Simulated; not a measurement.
# HfPrO3, ωPBEh: a self-consistent calculation at fixed positions

Program: an electronic-structure code (development build), plane waves with its own PAW datasets. The cell is a known structure type with other elements put in, at an estimated volume. It was generated, and needn't be a real material.

## Input

Lengths are in Å, energies in eV and positions fractional. Keys for the starting density, mixing and convergence are left out.

```yaml
crystal:
  lattice:
    - [4.059161, 0.0, 0.0]
    - [0.0, 4.059161, 0.0]
    - [0.0, 0.0, 4.059161]
  atoms:
    - { symbol: Hf, position: [0.5, 0.5, 0.5] }
    - { symbol: Pr, position: [0.0, 0.0, 0.0] }
    - { symbol: O, position: [0.5, 0.5, 0.0] }
    - { symbol: O, position: [0.0, 0.5, 0.5] }
    - { symbol: O, position: [0.5, 0.0, 0.5] }
kpoints:
  mp_grid: { grid: [3, 3, 3], shift: [0, 0, 0] }
magnetization:
  spin_polarized: false
scf:
  occupations: { method: fermi_dirac }
hamiltonian:
  pseudopotentials: { kind: paw }
  xc: wpbeh
basis:
  ecutwfc: 420
```

## Result

The hybrid ran on the mesh above. Its free energy and density were then corrected to a 5×5×5 mesh, by adding the change that a PBE run showed between the two meshes.

- Free energy: -24353.5909 eV per cell, -4870.7182 eV per atom (its zero depends on the PAW datasets)
- Valence electrons: 57
- Spin: not polarised

Electrons near each atom are the smooth valence density's integral over a sphere (radii in Å: Hf 1.40, Pr 1.40, O 0.95). The spheres may overlap, only waves up to 11 Å⁻¹ are summed, and the values aren't ionic charges.

| Atom | Electrons |
|---|---|
| Hf 1 | 24.83 |
| Pr 2 | 10.35 |
| O 3 | 5.82 |
| O 4 | 5.82 |
| O 5 | 5.82 |

Long-wave Fourier components of the smooth valence density, as its integral over the cell times exp(-iG·r), in electrons:

| h k l | d, Å | Re | Im |
|---|---|---|---|
| 0 0 1 | 4.059 | -17.7 | 0.00 |
| 0 1 0 | 4.059 | -17.7 | 0.00 |
| 1 0 0 | 4.059 | -17.7 | 0.00 |
| 0 1 1 | 2.870 | 17.8 | 0.00 |
| 0 1 -1 | 2.870 | 17.8 | 0.00 |
| 1 0 1 | 2.870 | 17.8 | 0.00 |
| 1 0 -1 | 2.870 | 17.8 | 0.00 |
| 1 1 0 | 2.870 | 17.8 | 0.00 |
| 1 -1 0 | 2.870 | 17.8 | 0.00 |
| 1 1 1 | 2.344 | 0.53 | 0.00 |
| 1 1 -1 | 2.344 | 0.55 | 0.00 |
| 1 -1 1 | 2.344 | 0.53 | 0.00 |
| 1 -1 -1 | 2.344 | 0.53 | 0.00 |
| 0 0 2 | 2.030 | 24.3 | 0.00 |

A later search on this cell and these settings reached a lower state, so the state above isn't the ground state.
